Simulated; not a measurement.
# TmH3, PBE: a self-consistent calculation at fixed positions

Program: an electronic-structure code (development build), plane waves with its own PAW datasets. The system is an isolated atom, molecule or cluster in a periodic box.

## Input

Lengths are in Å, energies in eV and positions fractional. Keys for the starting density, mixing and convergence are left out.

```yaml
crystal:
  lattice:
    - [13.086395, 0.0, 0.0]
    - [0.0, 13.086395, 0.0]
    - [0.0, 0.0, 13.086395]
  atoms:
    - { symbol: Tm, position: [0.5, 0.5, 0.5] }
    - { symbol: H, position: [0.6408398, 0.5, 0.557859358] }
    - { symbol: H, position: [0.4295801, 0.621970845, 0.557859358] }
    - { symbol: H, position: [0.4295801, 0.378029155, 0.557859358] }
kpoints:
  mp_grid: { grid: [1, 1, 1], shift: [0.0, 0.0, 0.0] }
magnetization:
  spin_polarized: false
scf:
  occupations: { method: fermi_dirac }
  lower_state_search: "off"
hamiltonian:
  pseudopotentials: { kind: paw }
  xc: pbe
basis:
  ecutwfc: 420
```

## Result

- Free energy: -12955.7847 eV per cell, -3238.9462 eV per atom (its zero depends on the PAW datasets)
- Energy extrapolated to zero smearing: -12955.5239 eV per cell
- Valence electrons: 26
- k-points at the start of the run: 1
- Spin: not polarised

Electrons near each atom are the smooth valence density's integral over a sphere (radii in Å: Tm 1.40, H 0.66). The spheres may overlap, only waves up to 11 Å⁻¹ are summed, and the values aren't ionic charges.

| Atom | Electrons |
|---|---|
| Tm 1 | 20.82 |
| H 2 | 0.63 |
| H 3 | 0.63 |
| H 4 | 0.63 |

Long-wave Fourier components of the smooth valence density, as its integral over the cell times exp(-iG·r), in electrons:

| h k l | d, Å | Re | Im |
|---|---|---|---|
| 0 0 1 | 13.086 | -25.2 | 1.46 |
| 0 1 0 | 13.086 | -24.6 | 0.00 |
| 1 0 0 | 13.086 | -24.6 | -0.11 |
| 0 1 1 | 9.254 | 23.9 | -1.15 |
| 0 1 -1 | 9.254 | 23.9 | 1.15 |
| 1 0 1 | 9.254 | 24.0 | -1.05 |
| 1 0 -1 | 9.254 | 23.9 | 1.25 |
| 1 1 0 | 9.254 | 23.5 | -0.20 |
| 1 -1 0 | 9.254 | 23.5 | -0.20 |
| 1 1 1 | 7.555 | -22.8 | 1.08 |
| 1 1 -1 | 7.555 | -22.9 | -0.71 |
| 1 -1 1 | 7.555 | -22.8 | 1.08 |
| 1 -1 -1 | 7.555 | -22.9 | -0.71 |
| 0 0 2 | 6.543 | 23.0 | -2.44 |

This state isn't known to be the ground state.
